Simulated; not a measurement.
# K4Ge2P3, PBE with spin-orbit coupling: a self-consistent calculation at fixed positions

Program: an electronic-structure code (development build), plane waves with its own PAW datasets. The cell is a crystal's, with a point defect. It was generated, and needn't be a real material.

## Input

Lengths are in Å, energies in eV and positions fractional. Keys for the starting density, mixing and convergence are left out.

```yaml
crystal:
  lattice:
    - [-0.010701, 0.010725, 6.550391]
    - [6.650226, -3.507663, 3.258579]
    - [6.661438, 3.50863, -3.280301]
  atoms:
    - { symbol: K, position: [0.278861, 0.049328, 0.622262] }
    - { symbol: K, position: [0.658663, 0.990742, 0.310051] }
    - { symbol: K, position: [0.140818, 0.700717, 0.030019] }
    - { symbol: K, position: [0.879879, 0.231848, 0.021914] }
    - { symbol: Ge, position: [0.277384, 0.482987, 0.498129] }
    - { symbol: Ge, position: [0.718108, 0.506396, 0.504244] }
    - { symbol: P, position: [0.33676, 0.766992, 0.472437] }
    - { symbol: P, position: [0.175362, 0.430014, 0.768466] }
    - { symbol: P, position: [0.858344, 0.534494, 0.203431] }
kpoints:
  mp_grid: { grid: [4, 3, 3], shift: [0.5, 0.0, 0.5] }
magnetization:
  noncollinear: true
  spin_orbit: true
scf:
  occupations: { method: cold, width: 0.0452 }
hamiltonian:
  pseudopotentials: { kind: paw_fr }
  xc: pbe
basis:
  ecutwfc: 420
```

## Result

- Free energy: -17009.7474 eV per cell, -1889.9719 eV per atom (its zero depends on the PAW datasets)
- Energy extrapolated to zero smearing: -17009.7464 eV per cell
- Valence electrons: 79
- k-points at the start of the run: 18
- Spin: spinor wavefunctions, with every site's spin moment under 0.01 μB

Electrons near each atom are the smooth valence density's integral over a sphere (radii in Å: K 1.40, Ge 1.40, P 1.39). The spheres may overlap, only waves up to 11 Å⁻¹ are summed, and the values aren't ionic charges.

| Atom | Electrons |
|---|---|
| K 1 | 7.86 |
| K 2 | 7.81 |
| K 3 | 7.82 |
| K 4 | 7.84 |
| Ge 5 | 12.80 |
| Ge 6 | 12.74 |
| P 7 | 4.44 |
| P 8 | 4.28 |
| P 9 | 4.19 |

Long-wave Fourier components of the smooth valence density, as its integral over the cell times exp(-iG·r), in electrons:

| h k l | d, Å | Re | Im |
|---|---|---|---|
| 0 1 1 | 6.656 | 19.6 | -3.90 |
| 0 0 1 | 6.215 | -20.9 | -4.61 |
| 0 1 0 | 6.214 | -19.3 | 0.20 |
| 1 0 -1 | 5.885 | 4.00 | 5.55 |
| 1 1 0 | 5.870 | 1.43 | -1.60 |
| 1 0 0 | 4.799 | 1.88 | -5.10 |
| 1 1 -1 | 4.784 | 0.36 | 5.67 |
| 1 -1 -1 | 3.897 | -17.0 | -2.77 |
| 1 0 -2 | 3.889 | 8.62 | -1.02 |
| 1 1 1 | 3.889 | 10.9 | 4.07 |
| 1 2 0 | 3.880 | -11.3 | -0.58 |
| 0 1 2 | 3.752 | -23.6 | 1.73 |
| 0 2 1 | 3.752 | -34.4 | -5.32 |
| 1 -1 -2 | 3.679 | 9.94 | -1.15 |

This state isn't known to be the ground state.
